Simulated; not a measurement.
# Al4Sb4Ag4Be, a composed functional: a self-consistent calculation at fixed positions

Program: an electronic-structure code (development build), plane waves with its own PAW datasets. The cell is a crystal's, with a point defect. It was generated, and needn't be a real material.

## Input

Lengths are in Å, energies in eV and positions fractional. Keys for the starting density, mixing and convergence are left out.

```yaml
crystal:
  lattice:
    - [7.334135, 0.076476, 0.163184]
    - [0.04578, 4.532765, -0.013701]
    - [0.17821, -0.024994, 7.933852]
  atoms:
    - { symbol: Al, position: [0.002056, 0.251236, 0.66938] }
    - { symbol: Al, position: [0.500353, 0.763305, 0.19709] }
    - { symbol: Al, position: [0.526963, 0.258069, 0.812964] }
    - { symbol: Al, position: [0.977419, 0.741991, 0.327209] }
    - { symbol: Sb, position: [0.240908, 0.243131, 0.351089] }
    - { symbol: Sb, position: [0.220314, 0.770561, 0.899309] }
    - { symbol: Sb, position: [0.772647, 0.250748, 0.100259] }
    - { symbol: Sb, position: [0.756586, 0.765438, 0.587603] }
    - { symbol: Ag, position: [0.130488, 0.270939, 0.060265] }
    - { symbol: Ag, position: [0.372686, 0.783077, 0.536985] }
    - { symbol: Ag, position: [0.646366, 0.252074, 0.43684] }
    - { symbol: Ag, position: [0.842643, 0.760532, 0.935044] }
    - { symbol: Be, position: [0.495058, 0.190233, 0.087854] }
kpoints:
  mp_grid: { grid: [3, 4, 3], shift: [0.0, 0.0, 0.0] }
magnetization:
  spin_polarized: false
scf:
  occupations: { method: fermi_dirac, width: 0.0447 }
  lower_state_search: "off"
hamiltonian:
  pseudopotentials: { kind: paw }
  xc: { exchange: r2scan, correlation: pbe }
basis:
  ecutwfc: 500
```

## Result

- Free energy: -58656.9633 eV per cell, -4512.0741 eV per atom (its zero depends on the PAW datasets)
- Energy extrapolated to zero smearing: -58656.9551 eV per cell
- Valence electrons: 150
- k-points at the start of the run: 19
- Spin: not polarised

Electrons near each atom are the smooth valence density's integral over a sphere (radii in Å: Al 1.40, Sb 1.40, Ag 1.40, Be 1.31). The spheres may overlap, only waves up to 11 Å⁻¹ are summed, and the values aren't ionic charges.

| Atom | Electrons |
|---|---|
| Al 1 | 1.73 |
| Al 2 | 1.96 |
| Al 3 | 1.83 |
| Al 4 | 1.89 |
| Sb 5 | 13.24 |
| Sb 6 | 13.15 |
| Sb 7 | 13.43 |
| Sb 8 | 13.27 |
| Ag 9 | 18.37 |
| Ag 10 | 18.06 |
| Ag 11 | 18.17 |
| Ag 12 | 18.21 |
| Be 13 | 2.43 |

Long-wave Fourier components of the smooth valence density, as its integral over the cell times exp(-iG·r), in electrons:

| h k l | d, Å | Re | Im |
|---|---|---|---|
| 0 0 1 | 7.928 | 2.33 | -7.07 |
| 1 0 0 | 7.327 | 2.85 | 3.89 |
| 1 0 1 | 5.505 | 33.5 | -0.83 |
| 1 0 -1 | 5.265 | 41.5 | -3.74 |
| 0 1 0 | 4.532 | 5.53 | -1.43 |
| 0 0 2 | 3.964 | 50.6 | 4.41 |
| 0 1 -1 | 3.946 | 40.5 | -6.76 |
| 0 1 1 | 3.923 | -47.2 | -1.63 |
| 1 1 0 | 3.891 | -4.17 | -2.73 |
| 1 -1 0 | 3.819 | -1.80 | 0.82 |
| 2 0 0 | 3.664 | -46.3 | -1.82 |
| 1 0 2 | 3.554 | 7.66 | 5.53 |
| 1 1 1 | 3.518 | -11.4 | 3.96 |
| 1 -1 1 | 3.481 | 14.3 | 2.26 |

This state isn't known to be the ground state.
